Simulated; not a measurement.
# K4H4O4, PBE: a self-consistent calculation at fixed positions

Program: an electronic-structure code (development build), plane waves with its own PAW datasets. The cell matches entry 1538672 of the Crystallography Open Database, at 1.029 times its volume per atom.

## Input

Lengths are in Å, energies in eV and positions fractional. Keys for the starting density, mixing and convergence are left out.

```yaml
crystal:
  lattice:
    - [5.958664, 0.0, 0.0]
    - [0.0, 3.979172, 0.0]
    - [-2.711954, 0.0, 7.307838]
  atoms:
    - { symbol: K, position: [0.764, 0.257, 0.059] }
    - { symbol: K, position: [0.736, 0.757, 0.441] }
    - { symbol: K, position: [0.236, 0.743, 0.941] }
    - { symbol: K, position: [0.264, 0.243, 0.559] }
    - { symbol: H, position: [0.306, 0.139, 0.237] }
    - { symbol: H, position: [0.194, 0.639, 0.263] }
    - { symbol: H, position: [0.694, 0.861, 0.763] }
    - { symbol: H, position: [0.806, 0.361, 0.737] }
    - { symbol: O, position: [0.445, 0.264, 0.211] }
    - { symbol: O, position: [0.055, 0.764, 0.289] }
    - { symbol: O, position: [0.555, 0.736, 0.789] }
    - { symbol: O, position: [0.945, 0.236, 0.711] }
kpoints:
  mp_grid: { grid: [3, 5, 3], shift: [0.5, 0.0, 0.5] }
magnetization:
  spin_polarized: false
scf:
  occupations: { method: fermi_dirac }
  lower_state_search: "off"
hamiltonian:
  pseudopotentials: { kind: paw }
  xc: pbe
basis:
  ecutwfc: 420
```

## Result

- Free energy: -8489.9303 eV per cell, -707.4942 eV per atom (its zero depends on the PAW datasets)
- Energy extrapolated to zero smearing: -8489.9303 eV per cell
- Valence electrons: 64
- k-points at the start of the run: 15
- Spin: not polarised

Electrons near each atom are the smooth valence density's integral over a sphere (radii in Å: K 1.40, H 0.66, O 0.95). The spheres may overlap, only waves up to 11 Å⁻¹ are summed, and the values aren't ionic charges.

| Atom | Electrons |
|---|---|
| K 1 | 7.88 |
| K 2 | 7.88 |
| K 3 | 7.88 |
| K 4 | 7.88 |
| H 5 | 0.90 |
| H 6 | 0.90 |
| H 7 | 0.90 |
| H 8 | 0.90 |
| O 9 | 5.72 |
| O 10 | 5.72 |
| O 11 | 5.72 |
| O 12 | 5.72 |

Long-wave Fourier components of the smooth valence density, as its integral over the cell times exp(-iG·r), in electrons:

| h k l | d, Å | Re | Im |
|---|---|---|---|
| 1 0 -1 | 5.445 | -2.95 | 0.00 |
| 1 0 1 | 3.840 | -3.32 | 0.00 |
| 0 0 2 | 3.654 | -3.02 | 0.00 |
| 0 1 1 | 3.495 | -1.20 | 0.00 |
| 0 1 -1 | 3.495 | -1.20 | 0.00 |
| 1 1 0 | 3.241 | 0.96 | 0.00 |
| 1 -1 0 | 3.241 | 0.96 | 0.00 |
| 1 1 -1 | 3.213 | 0.85 | 0.00 |
| 1 -1 -1 | 3.213 | -0.85 | 0.00 |
| 2 0 0 | 2.793 | -6.67 | 0.00 |
| 1 1 1 | 2.763 | 31.4 | 0.00 |
| 1 -1 1 | 2.763 | -31.4 | 0.00 |
| 2 0 -2 | 2.723 | -31.4 | 0.00 |
| 1 1 -2 | 2.712 | -0.40 | 0.00 |

This state isn't known to be the ground state.
